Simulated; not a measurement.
# Li4Si2Ba2, PBE: a self-consistent calculation at fixed positions

Program: an electronic-structure code (development build), plane waves with its own PAW datasets. The cell is strained, with displaced atoms. It was generated, and needn't be a real material.

## Input

Lengths are in Å, energies in eV and positions fractional. Keys for the starting density, mixing and convergence are left out.

```yaml
crystal:
  lattice:
    - [4.90706, -0.011479, -0.025408]
    - [-0.016347, 6.952373, 0.039041]
    - [-0.033502, 0.036149, 6.493925]
  atoms:
    - { symbol: Li, position: [0.01039, 0.264727, 0.59676] }
    - { symbol: Li, position: [0.979943, 0.743477, 0.604888] }
    - { symbol: Li, position: [0.511821, 0.248465, 0.395895] }
    - { symbol: Li, position: [0.504851, 0.765319, 0.391517] }
    - { symbol: Si, position: [0.992455, 0.489409, 0.291895] }
    - { symbol: Si, position: [0.472571, 0.016481, 0.692038] }
    - { symbol: Ba, position: [0.009785, 0.992646, 0.056007] }
    - { symbol: Ba, position: [0.481672, 0.508148, 0.905878] }
kpoints:
  mp_grid: { grid: [4, 3, 3], shift: [0.5, 0.0, 0.0] }
magnetization:
  spin_polarized: false
scf:
  occupations: { method: fermi_dirac }
  lower_state_search: "off"
hamiltonian:
  pseudopotentials: { kind: paw }
  xc: pbe
basis:
  ecutwfc: 420
```

## Result

- Free energy: -13990.8988 eV per cell, -1748.8623 eV per atom (its zero depends on the PAW datasets)
- Energy extrapolated to zero smearing: -13990.8704 eV per cell
- Valence electrons: 40
- k-points at the start of the run: 18
- Spin: not polarised

Electrons near each atom are the smooth valence density's integral over a sphere (radii in Å: Li 1.40, Si 1.40, Ba 1.40). The spheres may overlap, only waves up to 11 Å⁻¹ are summed, and the values aren't ionic charges.

| Atom | Electrons |
|---|---|
| Li 1 | 2.63 |
| Li 2 | 2.54 |
| Li 3 | 2.62 |
| Li 4 | 2.55 |
| Si 5 | 2.98 |
| Si 6 | 3.02 |
| Ba 7 | 7.35 |
| Ba 8 | 7.35 |

Long-wave Fourier components of the smooth valence density, as the integral over the cell of the density times exp(-iG·r), in electrons:

| h k l | d, Å | Re | Im |
|---|---|---|---|
| 0 1 0 | 6.952 | -0.08 | 0.18 |
| 0 0 1 | 6.493 | 3.13 | 1.37 |
| 1 0 0 | 4.907 | 0.05 | -1.06 |
| 0 1 1 | 4.772 | 0.43 | -0.03 |
| 0 1 -1 | 4.719 | 0.52 | 1.63 |
| 1 -1 0 | 4.018 | 5.97 | -0.23 |
| 1 1 0 | 4.000 | 5.37 | -0.12 |
| 1 0 -1 | 3.934 | -0.03 | 2.42 |
| 1 0 1 | 3.896 | 1.37 | -4.20 |
| 0 2 0 | 3.476 | 3.93 | 0.37 |
| 1 -1 -1 | 3.439 | 8.53 | -0.95 |
| 1 1 -1 | 3.409 | 9.26 | -0.35 |
| 1 1 1 | 3.403 | 8.58 | 0.87 |
| 1 -1 1 | 3.394 | 8.32 | 1.43 |

This state isn't known to be the ground state.
